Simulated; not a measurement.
# Pt4Zr4Ge4, r2SCAN: a self-consistent calculation at fixed positions

Program: an electronic-structure code (development build), plane waves with its own PAW datasets. The cell matches entry 8103046 of the Crystallography Open Database, at 1.047 times its volume per atom.

## Input

Lengths are in Å, energies in eV and positions fractional. Keys for the starting density, mixing and convergence are left out.

```yaml
crystal:
  lattice:
    - [6.760572, 0.0, 0.0]
    - [0.0, 4.036381, 0.0]
    - [0.0, 0.0, 7.782766]
  atoms:
    - { symbol: Pt, position: [0.14473, 0.25, 0.06331] }
    - { symbol: Pt, position: [0.35527, 0.75, 0.56331] }
    - { symbol: Pt, position: [0.64473, 0.25, 0.43669] }
    - { symbol: Pt, position: [0.85527, 0.75, 0.93669] }
    - { symbol: Zr, position: [0.02709, 0.25, 0.68275] }
    - { symbol: Zr, position: [0.47291, 0.75, 0.18275] }
    - { symbol: Zr, position: [0.52709, 0.25, 0.81725] }
    - { symbol: Zr, position: [0.97291, 0.75, 0.31725] }
    - { symbol: Ge, position: [0.25502, 0.25, 0.3786] }
    - { symbol: Ge, position: [0.24498, 0.75, 0.8786] }
    - { symbol: Ge, position: [0.75502, 0.25, 0.1214] }
    - { symbol: Ge, position: [0.74498, 0.75, 0.6214] }
kpoints:
  mp_grid: { grid: [3, 5, 3], shift: [0.5, 0.5, 0.0] }
magnetization:
  spin_polarized: false
scf:
  occupations: { method: fermi_dirac }
  lower_state_search: "off"
hamiltonian:
  pseudopotentials: { kind: paw }
  xc: r2scan
basis:
  ecutwfc: 500
```

## Result

- Free energy: -84151.5872 eV per cell, -7012.6323 eV per atom (its zero depends on the PAW datasets)
- Energy extrapolated to zero smearing: -84151.5519 eV per cell
- Valence electrons: 176
- k-points at the start of the run: 12
- Spin: not polarised

Electrons near each atom are the smooth valence density's integral over a sphere (radii in Å: Pt 1.40, Zr 1.40, Ge 1.40). The spheres may overlap, only waves up to 11 Å⁻¹ are summed, and the values aren't ionic charges.

| Atom | Electrons |
|---|---|
| Pt 1 | 17.16 |
| Pt 2 | 17.16 |
| Pt 3 | 17.16 |
| Pt 4 | 17.16 |
| Zr 5 | 9.89 |
| Zr 6 | 9.89 |
| Zr 7 | 9.89 |
| Zr 8 | 9.89 |
| Ge 9 | 13.37 |
| Ge 10 | 13.37 |
| Ge 11 | 13.37 |
| Ge 12 | 13.37 |

Long-wave Fourier components of the smooth valence density, as its integral over the cell times exp(-iG·r), in electrons:

| h k l | d, Å | Re | Im |
|---|---|---|---|
| 1 0 1 | 5.104 | 20.3 | 0.00 |
| 1 0 -1 | 5.104 | 20.3 | 0.00 |
| 0 0 2 | 3.891 | 19.0 | 0.00 |
| 0 1 1 | 3.583 | -23.1 | 0.00 |
| 0 1 -1 | 3.583 | 23.1 | 0.00 |
| 2 0 0 | 3.380 | -27.9 | 0.00 |
| 1 0 2 | 3.373 | 10.7 | 0.00 |
| 1 0 -2 | 3.373 | -10.7 | 0.00 |
| 1 1 1 | 3.166 | -2.69 | 0.00 |
| 1 1 -1 | 3.166 | -2.69 | 0.00 |
| 1 -1 1 | 3.166 | 2.69 | 0.00 |
| 1 -1 -1 | 3.166 | 2.69 | 0.00 |
| 2 0 1 | 3.100 | -7.79 | 0.00 |
| 2 0 -1 | 3.100 | 7.79 | 0.00 |

This state isn't known to be the ground state.
